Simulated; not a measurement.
# F8InBe2Rb, r2SCAN: a self-consistent calculation at fixed positions

Program: an electronic-structure code (development build), plane waves with its own PAW datasets. The cell is a known structure type with other elements put in, then strained and with its atoms displaced. It was generated, and needn't be a real material.

## Input

Lengths are in Å, energies in eV and positions fractional. Keys for the starting density, mixing and convergence are left out.

```yaml
crystal:
  lattice:
    - [6.00751, 0.035101, 0.058108]
    - [-2.973356, 5.051748, 0.007269]
    - [0.0756, 0.054568, 7.723773]
  atoms:
    - { symbol: F, position: [0.333247, 0.669201, 0.496202] }
    - { symbol: F, position: [0.658132, 0.330559, 0.499346] }
    - { symbol: In, position: [0.996301, 0.99182, 0.998302] }
    - { symbol: Be, position: [0.340093, 0.669654, 0.242747] }
    - { symbol: Be, position: [0.673705, 0.339899, 0.75562] }
    - { symbol: F, position: [0.168303, 0.849311, 0.185218] }
    - { symbol: F, position: [0.154724, 0.319326, 0.185027] }
    - { symbol: F, position: [0.685319, 0.843119, 0.18895] }
    - { symbol: F, position: [0.847014, 0.16258, 0.810076] }
    - { symbol: F, position: [0.322348, 0.16733, 0.807682] }
    - { symbol: F, position: [0.841939, 0.684316, 0.811382] }
    - { symbol: Rb, position: [0.001276, 0.997161, 0.500236] }
kpoints:
  mp_grid: { grid: [4, 4, 3], shift: [0.0, 0.0, 0.5] }
magnetization:
  spin_polarized: false
scf:
  occupations: { method: methfessel_paxton, width: 0.0515 }
  lower_state_search: "off"
hamiltonian:
  pseudopotentials: { kind: paw }
  xc: r2scan
basis:
  ecutwfc: 500
```

## Result

- Free energy: -15563.4019 eV per cell, -1296.9502 eV per atom (its zero depends on the PAW datasets)
- Energy extrapolated to zero smearing: -15563.4019 eV per cell
- Valence electrons: 82
- k-points at the start of the run: 26
- Spin: not polarised

Electrons near each atom are the smooth valence density's integral over a sphere (radii in Å: F 0.96, In 1.40, Be 1.31, Rb 1.40). The spheres may overlap, only waves up to 11 Å⁻¹ are summed, and the values aren't ionic charges.

| Atom | Electrons |
|---|---|
| F 1 | 6.65 |
| F 2 | 6.64 |
| In 3 | 11.17 |
| Be 4 | 1.80 |
| Be 5 | 1.80 |
| F 6 | 6.71 |
| F 7 | 6.71 |
| F 8 | 6.71 |
| F 9 | 6.71 |
| F 10 | 6.70 |
| F 11 | 6.73 |
| Rb 12 | 7.45 |

Long-wave Fourier components of the smooth valence density, as its integral over the cell times exp(-iG·r), in electrons:

| h k l | d, Å | Re | Im |
|---|---|---|---|
| 0 0 1 | 7.722 | 5.14 | 0.12 |
| 1 0 0 | 5.194 | 17.5 | -0.13 |
| 1 -1 0 | 5.141 | 18.0 | -0.33 |
| 0 1 0 | 5.069 | 17.8 | 0.17 |
| 1 0 1 | 4.358 | 3.32 | 0.63 |
| 1 -1 1 | 4.298 | 23.2 | 0.86 |
| 0 1 1 | 4.265 | 23.0 | -0.01 |
| 1 0 -1 | 4.263 | 23.6 | -0.16 |
| 1 -1 -1 | 4.261 | 2.59 | -0.40 |
| 0 1 -1 | 4.210 | 2.37 | 0.69 |
| 0 0 2 | 3.861 | -0.70 | -0.13 |
| 1 0 2 | 3.135 | -4.98 | -0.21 |
| 1 -1 2 | 3.101 | 6.99 | -0.40 |
| 0 1 2 | 3.092 | 6.93 | 0.36 |

This state isn't known to be the ground state.
